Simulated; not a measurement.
# ZnBr2H4Mg2, r2SCAN: a self-consistent calculation at fixed positions

Program: an electronic-structure code (development build), plane waves with its own PAW datasets. The cell is a stack of two films. It was generated, and needn't be a real material.

## Input

Lengths are in Å, energies in eV and positions fractional. Keys for the starting density, mixing and convergence are left out.

```yaml
crystal:
  lattice:
    - [3.551571, 0.022472, -0.024068]
    - [-1.038132, -5.537548, 0.038713]
    - [-0.054924, -0.046539, 8.048609]
  atoms:
    - { symbol: Zn, position: [0.25584, 0.539485, 0.276766] }
    - { symbol: Br, position: [0.593037, 0.24431, 0.435867] }
    - { symbol: Br, position: [0.926144, 0.796369, 0.15201] }
    - { symbol: H, position: [0.568918, 0.333091, 0.940734] }
    - { symbol: H, position: [0.101016, 0.788562, 0.901849] }
    - { symbol: H, position: [0.574083, 0.647839, 0.676736] }
    - { symbol: H, position: [0.102587, 0.181687, 0.715172] }
    - { symbol: Mg, position: [0.578903, 0.989399, 0.765726] }
    - { symbol: Mg, position: [0.046643, 0.508743, 0.602814] }
kpoints:
  mp_grid: { grid: [5, 3, 3], shift: [0.0, 0.0, 0.5] }
magnetization:
  spin_polarized: false
scf:
  occupations: { method: fermi_dirac, width: 0.0496 }
  lower_state_search: "off"
hamiltonian:
  pseudopotentials: { kind: paw }
  xc: r2scan
basis:
  ecutwfc: 500
```

## Result

- Free energy: -12826.4365 eV per cell, -1425.1596 eV per atom (its zero depends on the PAW datasets)
- Energy extrapolated to zero smearing: -12826.4286 eV per cell
- Valence electrons: 50
- k-points at the start of the run: 23
- Spin: not polarised

Electrons near each atom are the smooth valence density's integral over a sphere (radii in Å: Zn 1.40, Br 1.40, H 0.66, Mg 1.40). The spheres may overlap, only waves up to 11 Å⁻¹ are summed, and the values aren't ionic charges.

| Atom | Electrons |
|---|---|
| Zn 1 | 11.16 |
| Br 2 | 6.19 |
| Br 3 | 6.13 |
| H 4 | 0.54 |
| H 5 | 0.58 |
| H 6 | 0.66 |
| H 7 | 0.65 |
| Mg 8 | 8.72 |
| Mg 9 | 8.94 |

Long-wave Fourier components of the smooth valence density, as its integral over the cell times exp(-iG·r), in electrons:

| h k l | d, Å | Re | Im |
|---|---|---|---|
| 0 0 1 | 8.048 | -9.25 | -0.88 |
| 0 1 0 | 5.531 | -8.88 | 3.29 |
| 0 1 1 | 4.582 | 13.0 | 17.4 |
| 0 1 -1 | 4.534 | 6.00 | -5.32 |
| 0 0 2 | 4.024 | -13.4 | -3.31 |
| 1 0 0 | 3.486 | 0.32 | -4.25 |
| 0 1 2 | 3.272 | 3.05 | -1.01 |
| 1 -1 0 | 3.241 | -13.5 | 8.26 |
| 0 1 -2 | 3.236 | -6.55 | -10.8 |
| 1 0 -1 | 3.212 | 6.45 | 5.48 |
| 1 0 1 | 3.186 | -10.5 | -0.55 |
| 1 -1 -1 | 3.024 | 6.51 | 5.12 |
| 1 -1 1 | 2.989 | 7.71 | -11.0 |
| 0 2 0 | 2.765 | 14.4 | -2.93 |

This state isn't known to be the ground state.
